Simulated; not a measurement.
# SrSn2Ag2, a composed functional: a self-consistent calculation at fixed positions

Program: an electronic-structure code (development build), plane waves with its own PAW datasets. The cell is strained, with displaced atoms. It was generated, and needn't be a real material.

## Input

Lengths are in Å, energies in eV and positions fractional. Keys for the starting density, mixing and convergence are left out.

```yaml
crystal:
  lattice:
    - [0.002726, 4.622763, -0.027193]
    - [4.601354, 0.002726, 0.022228]
    - [2.274124, 2.346896, -5.829276]
  atoms:
    - { symbol: Sr, position: [0.004517, 0.990595, 0.997976] }
    - { symbol: Sn, position: [0.381728, 0.404503, 0.231672] }
    - { symbol: Sn, position: [0.612694, 0.62597, 0.753289] }
    - { symbol: Ag, position: [0.739316, 0.253144, 0.4914] }
    - { symbol: Ag, position: [0.230879, 0.744449, 0.50316] }
kpoints:
  mp_grid: { grid: [3, 3, 2], shift: [0, 0, 0] }
magnetization:
  spin_polarized: false
scf:
  occupations: { method: fermi_dirac }
hamiltonian:
  pseudopotentials: { kind: paw }
  xc: { preset: r2scan0, exx: 0.262 }
basis:
  ecutwfc: 500
```

## Result

The hybrid ran on the mesh above. Its free energy and density were then corrected to a 4×4×3 mesh, by adding the change that an r2SCAN run showed between the two meshes.

- Free energy: -30840.4807 eV per cell, -6168.0961 eV per atom (its zero depends on the PAW datasets)
- Valence electrons: 76
- k-points at the start of the run: 10
- Spin: not polarised

Electrons near each atom are the smooth valence density's integral over a sphere (radii in Å: Sr 1.40, Sn 1.40, Ag 1.40). The spheres may overlap, only waves up to 11 Å⁻¹ are summed, and the values aren't ionic charges.

| Atom | Electrons |
|---|---|
| Sr 1 | 7.98 |
| Sn 2 | 12.37 |
| Sn 3 | 12.38 |
| Ag 4 | 18.17 |
| Ag 5 | 18.17 |

Long-wave Fourier components of the smooth valence density, as its integral over the cell times exp(-iG·r), in electrons:

| h k l | d, Å | Re | Im |
|---|---|---|---|
| 0 0 1 | 5.826 | -24.5 | -0.40 |
| 1 0 1 | 4.314 | -8.17 | -1.04 |
| 0 1 0 | 4.294 | -10.4 | 1.91 |
| 1 0 0 | 4.280 | -8.40 | -0.39 |
| 0 1 1 | 4.266 | -8.36 | 1.16 |
| 1 1 1 | 3.263 | -4.26 | -3.50 |
| 1 -1 0 | 3.259 | -4.40 | -0.77 |
| 1 0 2 | 2.991 | 13.9 | 1.01 |
| 0 1 -1 | 2.982 | 15.6 | -1.16 |
| 1 0 -1 | 2.957 | 12.7 | -0.60 |
| 0 1 2 | 2.954 | 16.5 | 0.41 |
| 0 0 2 | 2.913 | 13.3 | -0.54 |
| 1 -1 1 | 2.863 | 30.1 | 2.44 |
| 1 1 2 | 2.849 | 28.2 | 3.53 |

This state isn't known to be the ground state.
